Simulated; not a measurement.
# CdAu2, PBE: a self-consistent calculation at fixed positions

Program: an electronic-structure code (development build), plane waves with its own PAW datasets. The cell is a known structure type with other elements put in, then strained and with its atoms displaced. It was generated, and needn't be a real material.

## Input

Lengths are in Å, energies in eV and positions fractional. Keys for the starting density, mixing and convergence are left out.

```yaml
crystal:
  lattice:
    - [3.47257, -0.006176, -0.180647]
    - [-1.741633, 3.165548, 0.027435]
    - [-0.300206, -0.120679, 5.904972]
  atoms:
    - { symbol: Cd, position: [0.018343, 0.022419, 0.989712] }
    - { symbol: Au, position: [0.293233, 0.658393, 0.241848] }
    - { symbol: Au, position: [0.694277, 0.353608, 0.753794] }
kpoints:
  mp_grid: { grid: [6, 6, 3], shift: [0.5, 0.5, 0.5] }
magnetization:
  spin_polarized: false
scf:
  occupations: { method: fermi_dirac }
  lower_state_search: "off"
hamiltonian:
  pseudopotentials: { kind: paw }
  xc: pbe
basis:
  ecutwfc: 420
```

## Result

- Free energy: -34550.5728 eV per cell, -11516.8576 eV per atom (its zero depends on the PAW datasets)
- Energy extrapolated to zero smearing: -34550.5618 eV per cell
- Valence electrons: 58
- k-points at the start of the run: 54
- Spin: not polarised

Electrons near each atom are the smooth valence density's integral over a sphere (radii in Å: Cd 1.40, Au 1.40). The spheres may overlap, only waves up to 11 Å⁻¹ are summed, and the values aren't ionic charges.

| Atom | Electrons |
|---|---|
| Cd 1 | 19.44 |
| Au 2 | 17.92 |
| Au 3 | 17.97 |

Long-wave Fourier components of the smooth valence density, as its integral over the cell times exp(-iG·r), in electrons:

| h k l | d, Å | Re | Im |
|---|---|---|---|
| 0 0 1 | 5.878 | 19.0 | 1.16 |
| 0 1 0 | 3.160 | -0.32 | -1.42 |
| 1 -1 0 | 3.043 | -0.73 | -0.75 |
| 1 0 0 | 3.026 | 6.26 | -1.84 |
| 0 0 2 | 2.939 | -9.81 | 1.08 |
| 0 1 -1 | 2.832 | -6.07 | -1.68 |
| 1 0 -1 | 2.819 | 33.4 | -1.77 |
| 1 -1 -1 | 2.784 | -5.20 | -1.64 |
| 0 1 1 | 2.738 | 29.5 | -1.36 |
| 1 -1 1 | 2.627 | 27.9 | 2.53 |
| 1 0 1 | 2.578 | -7.44 | -1.64 |
| 1 0 -2 | 2.234 | 16.6 | -2.46 |
| 0 1 -2 | 2.197 | 18.2 | -3.29 |
| 1 -1 -2 | 2.193 | 19.0 | -0.63 |

This state isn't known to be the ground state.
